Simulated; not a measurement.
# Cl2, PBE: a self-consistent calculation at fixed positions

Program: an electronic-structure code (development build), plane waves with its own PAW datasets. The system is an isolated atom, molecule or cluster in a periodic box.

## Input

Lengths are in Å, energies in eV and positions fractional. Keys for the starting density, mixing and convergence are left out.

```yaml
crystal:
  lattice:
    - [10.163448, 0.0, 0.0]
    - [0.0, 9.911839, 0.0]
    - [0.0, 0.0, 10.188266]
  atoms:
    - { symbol: Cl, position: [0.988627, 0.102694, 0.800138] }
    - { symbol: Cl, position: [0.835871, 0.181456, 0.728795] }
kpoints:
  mp_grid: { grid: [1, 1, 1], shift: [0.0, 0.0, 0.0] }
magnetization:
  spin_polarized: false
scf:
  occupations: { method: fermi_dirac, width: 0.0356 }
  lower_state_search: "off"
hamiltonian:
  pseudopotentials: { kind: paw }
  xc: pbe
basis:
  ecutwfc: 420
```

## Result

- Free energy: -2158.7228 eV per cell, -1079.3614 eV per atom (its zero depends on the PAW datasets)
- Energy extrapolated to zero smearing: -2158.7228 eV per cell
- Valence electrons: 14
- k-points at the start of the run: 1
- Spin: not polarised

Electrons near each atom are the smooth valence density's integral over a sphere (radii in Å: Cl 1.28). The spheres may overlap, only waves up to 11 Å⁻¹ are summed, and the values aren't ionic charges.

| Atom | Electrons |
|---|---|
| Cl 1 | 6.39 |
| Cl 2 | 6.39 |

Long-wave Fourier components of the smooth valence density, as its integral over the cell times exp(-iG·r), in electrons:

| h k l | d, Å | Re | Im |
|---|---|---|---|
| 0 0 1 | 10.188 | 1.16 | 12.7 |
| 1 0 0 | 10.163 | 9.94 | 6.11 |
| 0 1 0 | 9.912 | 7.95 | -9.87 |
| 1 0 1 | 7.195 | -4.19 | 8.45 |
| 1 0 -1 | 7.195 | 7.12 | -9.51 |
| 0 1 1 | 7.104 | 10.2 | 6.77 |
| 0 1 -1 | 7.104 | -7.86 | -7.61 |
| 1 1 0 | 7.096 | 11.2 | -3.98 |
| 1 -1 0 | 7.096 | 1.17 | 9.15 |
| 1 1 1 | 5.823 | 4.32 | 9.37 |
| 1 1 -1 | 5.823 | -2.83 | -11.1 |
| 1 -1 1 | 5.823 | -6.59 | 1.46 |
| 1 -1 -1 | 5.823 | 10.1 | -0.36 |
| 0 0 2 | 5.094 | -9.59 | 1.76 |

This state isn't known to be the ground state.
